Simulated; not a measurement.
# Br8AuHg2Cs2, r2SCAN: a self-consistent calculation at fixed positions

Program: an electronic-structure code (development build), plane waves with its own PAW datasets. The cell is a known structure type with other elements put in, at an estimated volume. It was generated, and needn't be a real material.

## Input

Lengths are in Å, energies in eV and positions fractional. Keys for the starting density, mixing and convergence are left out.

```yaml
crystal:
  lattice:
    - [5.927353, 3.54931, 0.0]
    - [5.927353, -3.54931, 0.0]
    - [3.420301, 0.0, -9.658624]
  atoms:
    - { symbol: Br, position: [0.9144, 0.9144, 0.695] }
    - { symbol: Br, position: [0.0856, 0.0856, 0.305] }
    - { symbol: Au, position: [0.0, 0.0, 0.0] }
    - { symbol: Br, position: [0.3484, 0.3484, 0.4979] }
    - { symbol: Br, position: [0.6516, 0.6516, 0.5021] }
    - { symbol: Br, position: [0.8968, 0.373, 0.8663] }
    - { symbol: Br, position: [0.627, 0.1032, 0.1337] }
    - { symbol: Br, position: [0.1032, 0.627, 0.1337] }
    - { symbol: Br, position: [0.373, 0.8968, 0.8663] }
    - { symbol: Hg, position: [0.1321, 0.1321, 0.6074] }
    - { symbol: Hg, position: [0.8679, 0.8679, 0.3926] }
    - { symbol: Cs, position: [0.3973, 0.3973, 0.8335] }
    - { symbol: Cs, position: [0.6027, 0.6027, 0.1665] }
kpoints:
  mp_grid: { grid: [3, 3, 2], shift: [0.5, 0.5, 0.5] }
magnetization:
  spin_polarized: false
scf:
  occupations: { method: methfessel_paxton, width: 0.0134 }
  lower_state_search: "off"
hamiltonian:
  pseudopotentials: { kind: paw }
  xc: r2scan
basis:
  ecutwfc: 500
```

## Result

- Free energy: -74545.4759 eV per cell, -5734.2674 eV per atom (its zero depends on the PAW datasets)
- Energy extrapolated to zero smearing: -74545.4758 eV per cell
- Valence electrons: 133
- k-points at the start of the run: 6
- Spin: not polarised

Electrons near each atom are the smooth valence density's integral over a sphere (radii in Å: Br 1.40, Au 1.40, Hg 1.40, Cs 1.40). The spheres may overlap, only waves up to 11 Å⁻¹ are summed, and the values aren't ionic charges.

| Atom | Electrons |
|---|---|
| Br 1 | 6.12 |
| Br 2 | 6.12 |
| Au 3 | 18.08 |
| Br 4 | 6.13 |
| Br 5 | 6.13 |
| Br 6 | 6.21 |
| Br 7 | 6.21 |
| Br 8 | 6.21 |
| Br 9 | 6.21 |
| Hg 10 | 18.57 |
| Hg 11 | 18.57 |
| Cs 12 | 6.71 |
| Cs 13 | 6.71 |

Long-wave Fourier components of the smooth valence density, as its integral over the cell times exp(-iG·r), in electrons:

| h k l | d, Å | Re | Im |
|---|---|---|---|
| 0 0 1 | 9.659 | -3.62 | 0.00 |
| 0 1 0 | 5.992 | 33.8 | 0.00 |
| 1 0 0 | 5.992 | 33.8 | 0.00 |
| 1 1 1 | 5.737 | 38.8 | 0.00 |
| 1 1 0 | 5.587 | 15.5 | 0.00 |
| 0 1 1 | 5.557 | 14.9 | 0.00 |
| 1 0 1 | 5.557 | 14.9 | 0.00 |
| 0 0 2 | 4.829 | 17.1 | 0.00 |
| 0 1 -1 | 4.727 | -19.4 | 0.00 |
| 1 0 -1 | 4.727 | -19.4 | 0.00 |
| 1 1 2 | 4.465 | -9.07 | 0.00 |
| 1 1 -1 | 4.259 | 1.30 | 0.00 |
| 0 1 2 | 4.139 | -1.02 | 0.00 |
| 1 0 2 | 4.139 | -1.02 | 0.00 |

This state isn't known to be the ground state.
